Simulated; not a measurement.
# Te4Pb4, PBE: a self-consistent calculation at fixed positions

Program: an electronic-structure code (development build), plane waves with its own PAW datasets. The cell is strained, with displaced atoms. It was generated, and needn't be a real material.

## Input

Lengths are in Å, energies in eV and positions fractional. Keys for the starting density, mixing and convergence are left out.

```yaml
crystal:
  lattice:
    - [-3.301317, 6.287733, 3.077421]
    - [3.155825, -3.42499, 6.571596]
    - [3.178145, 3.155287, -0.146012]
  atoms:
    - { symbol: Te, position: [0.264946, 0.393799, 0.864429] }
    - { symbol: Te, position: [0.245978, 0.867912, 0.398601] }
    - { symbol: Te, position: [0.748345, 0.11013, 0.58618] }
    - { symbol: Te, position: [0.745381, 0.628222, 0.122767] }
    - { symbol: Pb, position: [0.976478, 0.977322, 0.018938] }
    - { symbol: Pb, position: [0.986189, 0.477613, 0.473616] }
    - { symbol: Pb, position: [0.514017, 0.758604, 0.766738] }
    - { symbol: Pb, position: [0.507963, 0.240766, 0.242918] }
kpoints:
  mp_grid: { grid: [3, 3, 4], shift: [0.5, 0.5, 0.0] }
magnetization:
  spin_polarized: false
scf:
  occupations: { method: fermi_dirac }
  lower_state_search: "off"
hamiltonian:
  pseudopotentials: { kind: paw }
  xc: pbe
basis:
  ecutwfc: 420
```

## Result

- Free energy: -75548.0875 eV per cell, -9443.5109 eV per atom (its zero depends on the PAW datasets)
- Energy extrapolated to zero smearing: -75548.0805 eV per cell
- Valence electrons: 120
- k-points at the start of the run: 19
- Spin: not polarised

Electrons near each atom are the smooth valence density's integral over a sphere (radii in Å: Te 1.40, Pb 1.40). The spheres may overlap, only waves up to 11 Å⁻¹ are summed, and the values aren't ionic charges.

| Atom | Electrons |
|---|---|
| Te 1 | 14.09 |
| Te 2 | 14.09 |
| Te 3 | 14.17 |
| Te 4 | 14.15 |
| Pb 5 | 11.92 |
| Pb 6 | 11.88 |
| Pb 7 | 11.93 |
| Pb 8 | 11.88 |

Long-wave Fourier components of the smooth valence density, as its integral over the cell times exp(-iG·r), in electrons:

| h k l | d, Å | Re | Im |
|---|---|---|---|
| 0 1 0 | 7.911 | 0.90 | 3.01 |
| 1 0 0 | 7.356 | -1.68 | 4.54 |
| 1 -1 0 | 5.955 | 0.07 | 2.43 |
| 1 1 0 | 4.955 | 0.06 | 3.92 |
| 0 0 1 | 4.331 | -1.89 | -3.12 |
| 1 0 1 | 4.227 | 1.38 | -2.74 |
| 0 2 0 | 3.955 | 2.71 | 4.98 |
| 1 -1 1 | 3.902 | 3.41 | 1.81 |
| 0 1 1 | 3.799 | -5.66 | 2.91 |
| 0 1 -1 | 3.799 | -8.24 | 4.71 |
| 1 -2 0 | 3.783 | -8.49 | -4.02 |
| 2 0 0 | 3.678 | -8.82 | 2.32 |
| 2 -1 0 | 3.595 | -1.53 | 1.57 |
| 1 1 1 | 3.576 | -8.49 | 1.65 |

This state isn't known to be the ground state.
